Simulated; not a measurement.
# HKSrGa, r2SCAN with spin-orbit coupling: a self-consistent calculation at fixed positions

Program: an electronic-structure code (development build), plane waves with its own PAW datasets. The cell is a known structure type with other elements put in, then strained and with its atoms displaced. It was generated, and needn't be a real material.

## Input

Lengths are in Å, energies in eV and positions fractional. Keys for the starting density, mixing and convergence are left out.

```yaml
crystal:
  lattice:
    - [2.337387, 3.992379, 0.000873]
    - [-2.319211, 3.981885, -0.001089]
    - [0.002318, -0.000147, 5.517987]
  atoms:
    - { symbol: H, position: [0.688437, 0.647962, 0.9137] }
    - { symbol: K, position: [0.323296, 0.312897, 0.433236] }
    - { symbol: Sr, position: [0.941297, 0.02775, 0.01529] }
    - { symbol: Ga, position: [0.665116, 0.641388, 0.542976] }
kpoints:
  mp_grid: { grid: [5, 5, 3], shift: [0.0, 0.5, 0.0] }
magnetization:
  noncollinear: true
  spin_orbit: true
scf:
  occupations: { method: gaussian, width: 0.1383 }
hamiltonian:
  pseudopotentials: { kind: paw_fr }
  xc: r2scan
basis:
  ecutwfc: 500
```

## Result

- Free energy: -8894.7677 eV per cell, -2223.6919 eV per atom (its zero depends on the PAW datasets)
- Energy extrapolated to zero smearing: -8894.7603 eV per cell
- Valence electrons: 33
- k-points at the start of the run: 38
- Spin: spinor wavefunctions, with every site's spin moment under 0.01 μB

Electrons near each atom are the smooth valence density's integral over a sphere (radii in Å: H 0.66, K 1.40, Sr 1.40, Ga 1.40). The spheres may overlap, only waves up to 11 Å⁻¹ are summed, and the values aren't ionic charges.

| Atom | Electrons |
|---|---|
| H 1 | 0.59 |
| K 2 | 8.03 |
| Sr 3 | 7.98 |
| Ga 4 | 11.89 |

Long-wave Fourier components of the smooth valence density, as its integral over the cell times exp(-iG·r), in electrons:

| h k l | d, Å | Re | Im |
|---|---|---|---|
| 0 0 1 | 5.518 | -9.60 | -0.09 |
| 1 0 0 | 4.029 | -2.66 | 6.56 |
| 0 1 0 | 4.013 | -3.49 | 2.13 |
| 1 1 0 | 3.987 | -2.13 | -4.75 |
| 1 0 1 | 3.255 | 6.94 | -1.84 |
| 1 0 -1 | 3.253 | 15.4 | -0.18 |
| 0 1 -1 | 3.247 | 16.4 | -1.45 |
| 0 1 1 | 3.244 | 7.79 | -4.25 |
| 1 1 -1 | 3.232 | 6.48 | 5.24 |
| 1 1 1 | 3.232 | 15.2 | 5.13 |
| 0 0 2 | 2.759 | 14.9 | -1.14 |
| 1 -1 0 | 2.328 | 14.8 | 0.14 |
| 2 1 0 | 2.313 | 14.5 | 3.95 |
| 1 2 0 | 2.304 | 14.5 | 3.77 |

This state isn't known to be the ground state.
